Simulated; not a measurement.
# Ce4Co2Si6, a composed functional: a self-consistent calculation at fixed positions

Program: an electronic-structure code (development build), plane waves with its own PAW datasets. The cell is strained, with displaced atoms. It was generated, and needn't be a real material.

## Input

Lengths are in Å, energies in eV and positions fractional. Keys for the starting density, mixing and convergence are left out.

```yaml
crystal:
  lattice:
    - [8.008527, 0.006845, -0.009649]
    - [-3.998335, 6.923469, 0.003831]
    - [-0.004997, -0.000594, 4.145349]
  atoms:
    - { symbol: Ce, position: [0.983726, 0.019226, 0.045836] }
    - { symbol: Ce, position: [0.52845, 0.037073, 0.999076] }
    - { symbol: Ce, position: [0.529395, 0.523399, 0.004703] }
    - { symbol: Ce, position: [0.013957, 0.506252, 0.022831] }
    - { symbol: Co, position: [0.342638, 0.655038, 0.493941] }
    - { symbol: Co, position: [0.678753, 0.349349, 0.497988] }
    - { symbol: Si, position: [0.161878, 0.344647, 0.479621] }
    - { symbol: Si, position: [0.8462, 0.193719, 0.508409] }
    - { symbol: Si, position: [0.655662, 0.827281, 0.535418] }
    - { symbol: Si, position: [0.852796, 0.673462, 0.524577] }
    - { symbol: Si, position: [0.183851, 0.832514, 0.498248] }
    - { symbol: Si, position: [0.342751, 0.174294, 0.551144] }
kpoints:
  mp_grid: { grid: [3, 3, 4], shift: [0.5, 0.0, 0.0] }
magnetization:
  spin_polarized: false
scf:
  occupations: { method: fermi_dirac }
  lower_state_search: standard
hamiltonian:
  pseudopotentials: { kind: paw }
  xc: { exchange: r2scan, correlation: pbe }
basis:
  ecutwfc: 500
```

## Result

- Free energy: -40460.0540 eV per cell, -3371.6712 eV per atom (its zero depends on the PAW datasets)
- Energy extrapolated to zero smearing: -40459.7973 eV per cell
- Valence electrons: 106
- k-points at the start of the run: 19
- Spin: not polarised

Electrons near each atom are the smooth valence density's integral over a sphere (radii in Å: Ce 1.40, Co 1.39, Si 1.40). The spheres may overlap, only waves up to 11 Å⁻¹ are summed, and the values aren't ionic charges.

| Atom | Electrons |
|---|---|
| Ce 1 | 9.36 |
| Ce 2 | 9.31 |
| Ce 3 | 9.33 |
| Ce 4 | 9.36 |
| Co 5 | 17.09 |
| Co 6 | 17.05 |
| Si 7 | 3.90 |
| Si 8 | 3.87 |
| Si 9 | 3.71 |
| Si 10 | 3.71 |
| Si 11 | 3.61 |
| Si 12 | 3.57 |

Long-wave Fourier components of the smooth valence density, as its integral over the cell times exp(-iG·r), in electrons:

| h k l | d, Å | Re | Im |
|---|---|---|---|
| 1 0 0 | 6.939 | -12.3 | 4.30 |
| 1 -1 0 | 6.928 | -12.0 | 2.62 |
| 0 1 0 | 6.927 | -16.2 | -1.43 |
| 0 0 1 | 4.145 | -13.7 | -2.65 |
| 2 -1 0 | 4.004 | 24.1 | 0.55 |
| 1 1 0 | 4.003 | 24.6 | -1.42 |
| 1 -2 0 | 3.998 | 24.2 | -2.09 |
| 1 0 -1 | 3.562 | 12.2 | 3.97 |
| 1 -1 -1 | 3.560 | 9.32 | 0.56 |
| 0 1 -1 | 3.558 | 14.4 | -1.36 |
| 0 1 1 | 3.557 | 14.3 | -0.94 |
| 1 0 1 | 3.555 | 11.2 | -0.99 |
| 1 -1 1 | 3.554 | 11.8 | -0.07 |
| 2 0 0 | 3.469 | 3.75 | -1.57 |

This state isn't known to be the ground state.
